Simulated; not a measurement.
# Tl2Se4Al2, r2SCAN: a self-consistent calculation at fixed positions

Program: an electronic-structure code (development build), plane waves with its own PAW datasets. The cell is strained, with displaced atoms. It was generated, and needn't be a real material.

## Input

Lengths are in Å, energies in eV and positions fractional. Keys for the starting density, mixing and convergence are left out.

```yaml
crystal:
  lattice:
    - [0.0796, 0.094373, 6.397309]
    - [4.110203, -4.15421, 3.189159]
    - [3.857153, 3.98076, -3.086831]
  atoms:
    - { symbol: Tl, position: [0.248217, 0.993612, 0.998603] }
    - { symbol: Tl, position: [0.74146, 0.005587, 0.992573] }
    - { symbol: Se, position: [0.639296, 0.511474, 0.823] }
    - { symbol: Se, position: [0.18523, 0.155211, 0.490881] }
    - { symbol: Se, position: [0.344115, 0.504789, 0.173849] }
    - { symbol: Se, position: [0.848163, 0.826375, 0.504847] }
    - { symbol: Al, position: [0.760176, 0.493514, 0.505239] }
    - { symbol: Al, position: [0.24811, 0.491563, 0.500454] }
kpoints:
  mp_grid: { grid: [4, 3, 3], shift: [0.0, 0.5, 0.0] }
magnetization:
  spin_polarized: false
scf:
  occupations: { method: gaussian, width: 0.0152 }
  lower_state_search: "off"
hamiltonian:
  pseudopotentials: { kind: paw }
  xc: r2scan
basis:
  ecutwfc: 500
```

## Result

- Free energy: -45917.2490 eV per cell, -5739.6561 eV per atom (its zero depends on the PAW datasets)
- Energy extrapolated to zero smearing: -45917.2490 eV per cell
- Valence electrons: 96
- k-points at the start of the run: 19
- Spin: not polarised

Electrons near each atom are the smooth valence density's integral over a sphere (radii in Å: Tl 1.40, Se 1.40, Al 1.40). The spheres may overlap, only waves up to 11 Å⁻¹ are summed, and the values aren't ionic charges.

| Atom | Electrons |
|---|---|
| Tl 1 | 11.17 |
| Tl 2 | 11.15 |
| Se 3 | 15.12 |
| Se 4 | 15.06 |
| Se 5 | 15.09 |
| Se 6 | 15.07 |
| Al 7 | 1.99 |
| Al 8 | 2.15 |

Long-wave Fourier components of the smooth valence density, as the integral over the cell of the density times exp(-iG·r), in electrons:

| h k l | d, Å | Re | Im |
|---|---|---|---|
| 0 1 0 | 5.847 | 3.71 | 2.20 |
| 0 0 1 | 5.598 | 1.98 | 0.38 |
| 1 0 0 | 5.123 | -3.44 | -2.33 |
| 1 1 0 | 5.050 | 2.58 | 0.69 |
| 1 1 -1 | 4.974 | 2.77 | -0.79 |
| 1 0 -1 | 4.922 | -0.24 | 1.99 |
| 0 1 -1 | 4.110 | -3.09 | -0.22 |
| 0 1 1 | 3.980 | -6.13 | 0.06 |
| 1 -1 0 | 3.236 | 35.8 | -2.28 |
| 2 1 -1 | 3.197 | 29.2 | -3.37 |
| 1 2 -1 | 3.193 | 34.7 | -0.69 |
| 1 0 1 | 3.182 | -34.8 | -0.30 |
| 1 2 0 | 3.181 | -34.7 | 0.43 |
| 1 -1 -1 | 3.152 | -32.3 | 3.02 |

This state isn't known to be the ground state.
